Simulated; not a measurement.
# Ge2H2Sr, r2SCAN0: a self-consistent calculation at fixed positions

Program: an electronic-structure code (development build), plane waves with its own PAW datasets. The cell is a known structure type with other elements put in, at an estimated volume. It was generated, and needn't be a real material.

## Input

Lengths are in Å, energies in eV and positions fractional. Keys for the starting density, mixing and convergence are left out.

```yaml
crystal:
  lattice:
    - [2.202524, 3.814881, 0.0]
    - [-2.202524, 3.814881, 0.0]
    - [0.0, 0.0, 4.711673]
  atoms:
    - { symbol: Ge, position: [0.3333, 0.3334, 0.4656] }
    - { symbol: Ge, position: [0.6667, 0.6666, 0.5344] }
    - { symbol: H, position: [0.3333, 0.3334, 0.1067] }
    - { symbol: H, position: [0.6667, 0.6666, 0.8933] }
    - { symbol: Sr, position: [0.0, 0.0, 0.0] }
kpoints:
  mp_grid: { grid: [3, 3, 3], shift: [0, 0, 0] }
magnetization:
  spin_polarized: false
scf:
  occupations: { method: fermi_dirac }
hamiltonian:
  pseudopotentials: { kind: paw }
  xc: r2scan0
basis:
  ecutwfc: 500
```

## Result

The hybrid ran on the mesh above. Its free energy and density were then corrected to a 5×5×4 mesh, by adding the change that an r2SCAN run showed between the two meshes.

- Free energy: -12191.2793 eV per cell, -2438.2559 eV per atom (its zero depends on the PAW datasets)
- Valence electrons: 40
- k-points at the start of the run: 10
- Spin: not polarised

Electrons near each atom are the smooth valence density's integral over a sphere (radii in Å: Ge 1.40, H 0.66, Sr 1.40). The spheres may overlap, only waves up to 11 Å⁻¹ are summed, and the values aren't ionic charges.

| Atom | Electrons |
|---|---|
| Ge 1 | 13.11 |
| Ge 2 | 13.11 |
| H 3 | 0.67 |
| H 4 | 0.67 |
| Sr 5 | 8.06 |

Long-wave Fourier components of the smooth valence density, as its integral over the cell times exp(-iG·r), in electrons:

| h k l | d, Å | Re | Im |
|---|---|---|---|
| 0 0 1 | 4.712 | -14.9 | 0.00 |
| 0 1 0 | 3.815 | -5.88 | 0.00 |
| 1 0 0 | 3.815 | -5.86 | 0.00 |
| 1 1 0 | 3.815 | -5.86 | 0.00 |
| 0 1 1 | 2.965 | 9.12 | 0.00 |
| 0 1 -1 | 2.965 | 17.5 | 0.00 |
| 1 0 1 | 2.965 | 9.14 | 0.00 |
| 1 0 -1 | 2.965 | 17.5 | 0.00 |
| 1 1 1 | 2.965 | 17.5 | 0.00 |
| 1 1 -1 | 2.965 | 9.14 | 0.00 |
| 0 0 2 | 2.356 | 18.6 | 0.00 |
| 1 2 0 | 2.203 | 19.6 | 0.00 |
| 1 -1 0 | 2.203 | 19.6 | 0.00 |
| 2 1 0 | 2.203 | 19.6 | 0.00 |

This state isn't known to be the ground state.
